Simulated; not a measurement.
# PbAs2K4, PBE: a self-consistent calculation at fixed positions

Program: an electronic-structure code (development build), plane waves with its own PAW datasets. The cell is a known structure type with other elements put in, at an estimated volume. It was generated, and needn't be a real material.

## Input

Lengths are in Å, energies in eV and positions fractional. Keys for the starting density, mixing and convergence are left out.

```yaml
crystal:
  lattice:
    - [2.929361, 5.073798, 0.0]
    - [-2.929361, 5.073798, 0.0]
    - [-2.929361, 1.691263, 9.385343]
  atoms:
    - { symbol: Pb, position: [0.0, 0.0, 0.0] }
    - { symbol: As, position: [0.08893, 0.82214, 0.26679] }
    - { symbol: As, position: [0.91107, 0.17786, 0.73321] }
    - { symbol: K, position: [0.3879, 0.2242, 0.1637] }
    - { symbol: K, position: [0.6121, 0.7758, 0.8363] }
    - { symbol: K, position: [0.20832, 0.58336, 0.62496] }
    - { symbol: K, position: [0.79168, 0.41664, 0.37504] }
kpoints:
  mp_grid: { grid: [4, 4, 2], shift: [0.0, 0.5, 0.0] }
magnetization:
  spin_polarized: false
scf:
  occupations: { method: fermi_dirac }
  lower_state_search: "off"
hamiltonian:
  pseudopotentials: { kind: paw }
  xc: pbe
basis:
  ecutwfc: 420
```

## Result

- Free energy: -27770.9949 eV per cell, -3967.2850 eV per atom (its zero depends on the PAW datasets)
- Energy extrapolated to zero smearing: -27770.8994 eV per cell
- Valence electrons: 80
- k-points at the start of the run: 12
- Spin: not polarised

Electrons near each atom are the smooth valence density's integral over a sphere (radii in Å: Pb 1.40, As 1.40, K 1.40). The spheres may overlap, only waves up to 11 Å⁻¹ are summed, and the values aren't ionic charges.

| Atom | Electrons |
|---|---|
| Pb 1 | 12.18 |
| As 2 | 13.99 |
| As 3 | 13.99 |
| K 4 | 7.83 |
| K 5 | 7.83 |
| K 6 | 7.82 |
| K 7 | 7.82 |

Long-wave Fourier components of the smooth valence density, as its integral over the cell times exp(-iG·r), in electrons:

| h k l | d, Å | Re | Im |
|---|---|---|---|
| 0 0 1 | 9.385 | 6.78 | 0.00 |
| 0 1 1 | 4.993 | 25.8 | 0.00 |
| 1 0 0 | 4.993 | 25.8 | 0.00 |
| 1 1 0 | 4.993 | 25.8 | 0.00 |
| 0 1 0 | 4.773 | 12.2 | 0.00 |
| 1 0 -1 | 4.773 | 12.2 | 0.00 |
| 1 1 1 | 4.773 | 12.2 | 0.00 |
| 0 0 2 | 4.693 | -20.6 | 0.00 |
| 0 1 2 | 4.116 | -10.8 | 0.00 |
| 1 0 1 | 4.116 | -10.8 | 0.00 |
| 1 1 -1 | 4.116 | -10.8 | 0.00 |
| 0 1 -1 | 3.769 | 10.2 | 0.00 |
| 1 0 -2 | 3.769 | 10.1 | 0.00 |
| 1 1 2 | 3.769 | 10.1 | 0.00 |

This state isn't known to be the ground state.
